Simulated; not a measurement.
# Ba2Fe2P2F2, PBE +U: a self-consistent calculation at fixed positions

Program: an electronic-structure code (development build), plane waves with its own PAW datasets. The cell is a known structure type with other elements put in, at an estimated volume. It was generated, and needn't be a real material.

## Input

Lengths are in Å, energies in eV and positions fractional. Keys for the starting density, mixing and convergence are left out.

```yaml
crystal:
  lattice:
    - [4.13399183, 0.0, 0.0]
    - [0.0, 4.13399183, 0.0]
    - [0.0, 0.0, 9.40657797]
  atoms:
    - { symbol: Ba, position: [0.25, 0.25, 0.33177] }
    - { symbol: Ba, position: [0.75, 0.75, 0.66823] }
    - { symbol: Fe, position: [0.25, 0.75, 0.0], spin: 4.0 }
    - { symbol: Fe, position: [0.75, 0.25, 0.0], spin: 4.0 }
    - { symbol: P, position: [0.75, 0.75, 0.1491] }
    - { symbol: P, position: [0.25, 0.25, 0.8509] }
    - { symbol: F, position: [0.25, 0.75, 0.5] }
    - { symbol: F, position: [0.75, 0.25, 0.5] }
kpoints:
  mp_grid: { grid: [4, 4, 2], shift: [0.5, 0.5, 0.5] }
magnetization:
  spin_polarized: true
scf:
  occupations: { method: methfessel_paxton, width: 0.2181 }
hamiltonian:
  pseudopotentials: { kind: paw }
  xc: pbe
  hubbard:
    projectors: atomic
    sites: [{ species: Fe, l: d, u_eff: 4.74 }]
    double_counting: amf
basis:
  ecutwfc: 420
```

## Result

- Free energy: -24000.0784 eV per cell, -3000.0098 eV per atom (its zero depends on the PAW datasets)
- Energy extrapolated to zero smearing: -24000.0784 eV per cell
- Valence electrons: 76
- k-points at the start of the run: 16 (the crystal's symmetry wasn't imposed)
- Spin: collinear, with every site's spin moment under 0.01 μB

Electrons near each atom are the smooth valence density's integral over a sphere (radii in Å: Ba 1.40, Fe 1.40, P 1.39, F 0.96). The spheres may overlap, only waves up to 11 Å⁻¹ are summed, and the values aren't ionic charges.

| Atom | Electrons |
|---|---|
| Ba 1 | 7.39 |
| Ba 2 | 7.39 |
| Fe 3 | 15.32 |
| Fe 4 | 15.32 |
| P 5 | 4.63 |
| P 6 | 4.63 |
| F 7 | 6.72 |
| F 8 | 6.72 |

Long-wave Fourier components of the smooth valence density, as its integral over the cell times exp(-iG·r), in electrons:

| h k l | d, Å | Re | Im |
|---|---|---|---|
| 0 0 1 | 9.407 | 13.8 | 0.00 |
| 0 0 2 | 4.703 | 31.7 | 0.00 |
| 0 1 1 | 3.785 | -4.05 | 0.00 |
| 0 1 -1 | 3.785 | 4.05 | 0.00 |
| 1 0 1 | 3.785 | -4.05 | 0.00 |
| 1 0 -1 | 3.785 | 4.05 | 0.00 |
| 0 0 3 | 3.135 | 15.5 | 0.00 |
| 0 1 2 | 3.105 | 10.0 | 0.00 |
| 0 1 -2 | 3.105 | -10.0 | 0.00 |
| 1 0 2 | 3.105 | 10.0 | 0.00 |
| 1 0 -2 | 3.105 | -10.0 | 0.00 |
| 1 1 0 | 2.923 | 23.2 | 0.00 |
| 1 -1 0 | 2.923 | -23.3 | 0.00 |
| 1 1 1 | 2.792 | 12.3 | 0.00 |

This state isn't known to be the ground state.
